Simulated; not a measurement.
# Ba2Cs2F2, PBE: a self-consistent calculation at fixed positions

Program: an electronic-structure code (development build), plane waves with its own PAW datasets. The cell is a known structure type with other elements put in, at an estimated volume. It was generated, and needn't be a real material.

## Input

Lengths are in Å, energies in eV and positions fractional. Keys for the starting density, mixing and convergence are left out.

```yaml
crystal:
  lattice:
    - [4.694406, 0.0, 0.0]
    - [0.0, 4.694406, 0.0]
    - [0.0, 0.0, 7.748686]
  atoms:
    - { symbol: Ba, position: [0.25, 0.25, 0.1911] }
    - { symbol: Ba, position: [0.75, 0.75, 0.8089] }
    - { symbol: Cs, position: [0.25, 0.25, 0.6497] }
    - { symbol: Cs, position: [0.75, 0.75, 0.3503] }
    - { symbol: F, position: [0.75, 0.25, 0.0] }
    - { symbol: F, position: [0.25, 0.75, 0.0] }
kpoints:
  mp_grid: { grid: [4, 4, 3], shift: [0.0, 0.0, 0.0] }
magnetization:
  spin_polarized: false
scf:
  occupations: { method: methfessel_paxton, width: 0.0146 }
  lower_state_search: "off"
hamiltonian:
  pseudopotentials: { kind: paw }
  xc: pbe
basis:
  ecutwfc: 420
```

## Result

- Free energy: -24858.5559 eV per cell, -4143.0926 eV per atom (its zero depends on the PAW datasets)
- Energy extrapolated to zero smearing: -24858.5557 eV per cell
- Valence electrons: 52
- k-points at the start of the run: 12
- Spin: not polarised

Electrons near each atom are the smooth valence density's integral over a sphere (radii in Å: Ba 1.40, Cs 1.40, F 0.96). The spheres may overlap, only waves up to 11 Å⁻¹ are summed, and the values aren't ionic charges.

| Atom | Electrons |
|---|---|
| Ba 1 | 7.43 |
| Ba 2 | 7.43 |
| Cs 3 | 6.76 |
| Cs 4 | 6.76 |
| F 5 | 6.67 |
| F 6 | 6.67 |

Long-wave Fourier components of the smooth valence density, as its integral over the cell times exp(-iG·r), in electrons:

| h k l | d, Å | Re | Im |
|---|---|---|---|
| 0 0 1 | 7.749 | 10.6 | 0.00 |
| 0 1 1 | 4.015 | -2.20 | 0.00 |
| 0 1 -1 | 4.015 | 2.20 | 0.00 |
| 1 0 1 | 4.015 | -2.20 | 0.00 |
| 1 0 -1 | 4.015 | 2.20 | 0.00 |
| 0 0 2 | 3.874 | 2.22 | 0.00 |
| 1 1 0 | 3.319 | -3.25 | 0.00 |
| 1 -1 0 | 3.319 | 3.25 | 0.00 |
| 1 1 1 | 3.051 | 11.9 | 0.00 |
| 1 1 -1 | 3.051 | 11.9 | 0.00 |
| 1 -1 1 | 3.051 | -11.9 | 0.00 |
| 1 -1 -1 | 3.051 | -11.9 | 0.00 |
| 0 1 2 | 2.988 | -10.2 | 0.00 |
| 0 1 -2 | 2.988 | 10.2 | 0.00 |

This state isn't known to be the ground state.
